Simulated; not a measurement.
# LaPb3, a composed functional: a self-consistent calculation at fixed positions

Program: an electronic-structure code (development build), plane waves with its own PAW datasets. The cell is strained, with displaced atoms. It was generated, and needn't be a real material.

## Input

Lengths are in Å, energies in eV and positions fractional. Keys for the starting density, mixing and convergence are left out.

```yaml
crystal:
  lattice:
    - [5.032789, -0.02711, 0.08276]
    - [-0.02711, 4.961317, -0.073444]
    - [0.08276, -0.073444, 5.055925]
  atoms:
    - { symbol: La, position: [0.975775, 0.982778, 0.072365] }
    - { symbol: Pb, position: [0.050937, 0.492773, 0.474812] }
    - { symbol: Pb, position: [0.547713, 0.051462, 0.510729] }
    - { symbol: Pb, position: [0.510515, 0.473452, 0.010511] }
kpoints:
  mp_grid: { grid: [2, 2, 2], shift: [0, 0, 0] }
magnetization:
  spin_polarized: false
scf:
  occupations: { method: fermi_dirac, width: 0.1492 }
hamiltonian:
  pseudopotentials: { kind: paw }
  xc:
    exchange: pbe
    correlation: pbe
    exx: { coeff: 0.482, omega: 0.329 }
basis:
  ecutwfc: 420
```

## Result

The hybrid ran on the mesh above. Its free energy and density were then corrected to a 4×4×4 mesh, by adding the change that a PBE run showed between the two meshes.

- Free energy: -42000.6362 eV per cell, -10500.1591 eV per atom (its zero depends on the PAW datasets)
- Valence electrons: 53
- k-points at the start of the run: 8
- Spin: not polarised

Electrons near each atom are the smooth valence density's integral over a sphere (radii in Å: La 1.40, Pb 1.40). The spheres may overlap, only waves up to 11 Å⁻¹ are summed, and the values aren't ionic charges.

| Atom | Electrons |
|---|---|
| La 1 | 8.13 |
| Pb 2 | 12.05 |
| Pb 3 | 12.04 |
| Pb 4 | 12.03 |

Long-wave Fourier components of the smooth valence density, as its integral over the cell times exp(-iG·r), in electrons:

| h k l | d, Å | Re | Im |
|---|---|---|---|
| 0 0 1 | 5.052 | -4.27 | -4.94 |
| 1 0 0 | 5.031 | -3.79 | 1.63 |
| 0 1 0 | 4.960 | -4.15 | -4.97 |
| 1 0 1 | 3.624 | -4.44 | -2.15 |
| 0 1 -1 | 3.592 | -4.09 | 1.94 |
| 1 -1 0 | 3.550 | -3.47 | 1.18 |
| 1 1 0 | 3.514 | -2.01 | 9.57 |
| 1 0 -1 | 3.508 | -4.02 | 4.87 |
| 0 1 1 | 3.489 | -3.63 | 2.46 |
| 1 -1 1 | 2.966 | 25.2 | -5.54 |
| 1 1 1 | 2.888 | 23.4 | -5.88 |
| 1 1 -1 | 2.882 | 22.3 | -3.21 |
| 1 -1 -1 | 2.846 | 23.1 | -2.39 |
| 0 0 2 | 2.526 | 19.6 | -1.88 |

This state isn't known to be the ground state.
